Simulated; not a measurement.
# F5CrHg, r2SCAN: a self-consistent calculation at fixed positions

Program: an electronic-structure code (development build), plane waves with its own PAW datasets. The cell is a crystal's, with a point defect. It was generated, and needn't be a real material.

## Input

Lengths are in Å, energies in eV and positions fractional. Keys for the starting density, mixing and convergence are left out.

```yaml
crystal:
  lattice:
    - [5.252308, -0.151223, -0.036741]
    - [-2.757117, 4.492735, -0.070464]
    - [0.05324, -3.039861, 4.913021]
  atoms:
    - { symbol: F, position: [0.237679, 0.854177, 0.784029] }
    - { symbol: F, position: [0.933343, 0.181008, 0.790807] }
    - { symbol: F, position: [0.60843, 0.540942, 0.780114] }
    - { symbol: F, position: [0.747776, 0.131187, 0.216189] }
    - { symbol: F, position: [0.075816, 0.825912, 0.211064] }
    - { symbol: Cr, position: [0.024056, 0.020642, 0.989562] }
    - { symbol: Hg, position: [0.509055, 2.5e-05, 0.507436] }
kpoints:
  mp_grid: { grid: [4, 5, 4], shift: [0.0, 0.5, 0.5] }
magnetization:
  spin_polarized: false
scf:
  occupations: { method: fermi_dirac }
  lower_state_search: "off"
hamiltonian:
  pseudopotentials: { kind: paw }
  xc: r2scan
basis:
  ecutwfc: 500
```

## Result

- Free energy: -21256.7794 eV per cell, -3036.6828 eV per atom (its zero depends on the PAW datasets)
- Energy extrapolated to zero smearing: -21256.6174 eV per cell
- Valence electrons: 69
- k-points at the start of the run: 40
- Spin: not polarised

Electrons near each atom are the smooth valence density's integral over a sphere (radii in Å: F 0.96, Cr 1.40, Hg 1.40). The spheres may overlap, only waves up to 11 Å⁻¹ are summed, and the values aren't ionic charges.

| Atom | Electrons |
|---|---|
| F 1 | 6.70 |
| F 2 | 6.70 |
| F 3 | 6.69 |
| F 4 | 6.67 |
| F 5 | 6.66 |
| Cr 6 | 13.51 |
| Hg 7 | 18.34 |

Long-wave Fourier components of the smooth valence density, as its integral over the cell times exp(-iG·r), in electrons:

| h k l | d, Å | Re | Im |
|---|---|---|---|
| 0 0 1 | 4.851 | 2.31 | 7.82 |
| 1 -1 0 | 4.402 | -8.17 | -1.97 |
| 0 1 -1 | 4.268 | -2.77 | 4.25 |
| 1 0 0 | 4.170 | 2.29 | 2.97 |
| 1 -1 1 | 3.918 | 22.8 | 4.19 |
| 1 0 -1 | 3.819 | 23.5 | 2.37 |
| 0 1 0 | 3.705 | 31.7 | 0.57 |
| 0 1 -2 | 2.863 | 14.2 | -0.57 |
| 1 -1 -1 | 2.850 | 21.2 | -6.24 |
| 1 0 1 | 2.758 | 24.5 | -4.77 |
| 1 -2 1 | 2.631 | 7.51 | -4.44 |
| 2 -1 0 | 2.623 | 5.83 | 1.67 |
| 1 1 -1 | 2.502 | 6.74 | -6.64 |
| 1 -1 2 | 2.472 | -1.27 | 6.07 |

This state isn't known to be the ground state.
